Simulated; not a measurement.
# Cu4BaCl2, a composed functional: a self-consistent calculation at fixed positions

Program: an electronic-structure code (development build), plane waves with its own PAW datasets. The cell is a known structure type with other elements put in, at an estimated volume. It was generated, and needn't be a real material.

## Input

Lengths are in Å, energies in eV and positions fractional. Keys for the starting density, mixing and convergence are left out.

```yaml
crystal:
  lattice:
    - [2.166423, 3.752353, 0.0]
    - [-2.166423, 3.752353, 0.0]
    - [0.0, -2.501569, 8.348792]
  atoms:
    - { symbol: Cu, position: [0.1438, 0.1438, 0.4314] }
    - { symbol: Cu, position: [0.8562, 0.8562, 0.5686] }
    - { symbol: Cu, position: [0.4423, 0.4423, 0.3269] }
    - { symbol: Cu, position: [0.5577, 0.5577, 0.6731] }
    - { symbol: Ba, position: [0.0, 0.0, 0.0] }
    - { symbol: Cl, position: [0.2436, 0.2436, 0.7308] }
    - { symbol: Cl, position: [0.7564, 0.7564, 0.2692] }
kpoints:
  mp_grid: { grid: [3, 3, 1], shift: [0, 0, 0] }
magnetization:
  spin_polarized: false
scf:
  occupations: { method: gaussian, width: 0.0719 }
hamiltonian:
  pseudopotentials: { kind: paw }
  xc: { exchange: pbesol, correlation: pbesol, exx: { coeff: 0.367 } }
basis:
  ecutwfc: 420
```

## Result

The hybrid ran on the mesh above. Its free energy and density were then corrected to a 5×5×2 mesh, by adding the change that a PBEsol run showed between the two meshes.

- Free energy: -34455.6258 eV per cell, -4922.2323 eV per atom (its zero depends on the PAW datasets)
- Valence electrons: 100
- k-points at the start of the run: 4
- Spin: not polarised

Electrons near each atom are the smooth valence density's integral over a sphere (radii in Å: Cu 1.40, Ba 1.40, Cl 1.28). The spheres may overlap, only waves up to 11 Å⁻¹ are summed, and the values aren't ionic charges.

| Atom | Electrons |
|---|---|
| Cu 1 | 18.36 |
| Cu 2 | 18.36 |
| Cu 3 | 18.39 |
| Cu 4 | 18.39 |
| Ba 5 | 7.38 |
| Cl 6 | 6.25 |
| Cl 7 | 6.25 |

Long-wave Fourier components of the smooth valence density, as its integral over the cell times exp(-iG·r), in electrons:

| h k l | d, Å | Re | Im |
|---|---|---|---|
| 0 0 1 | 8.349 | -43.4 | 0.00 |
| 0 0 2 | 4.174 | -1.33 | 0.00 |
| 0 1 0 | 3.711 | -5.06 | 0.00 |
| 1 0 0 | 3.711 | -5.06 | 0.00 |
| 1 1 -1 | 3.711 | -5.06 | 0.00 |
| 0 1 -1 | 3.595 | 12.2 | 0.00 |
| 1 0 -1 | 3.595 | 12.2 | 0.00 |
| 1 1 0 | 3.595 | 12.2 | 0.00 |
| 0 1 1 | 3.219 | -11.9 | 0.00 |
| 1 0 1 | 3.219 | -11.9 | 0.00 |
| 1 1 -2 | 3.219 | -11.8 | 0.00 |
| 0 1 -2 | 3.003 | 6.00 | 0.00 |
| 1 0 -2 | 3.003 | 6.00 | 0.00 |
| 1 1 1 | 3.003 | 6.02 | 0.00 |

This state isn't known to be the ground state.
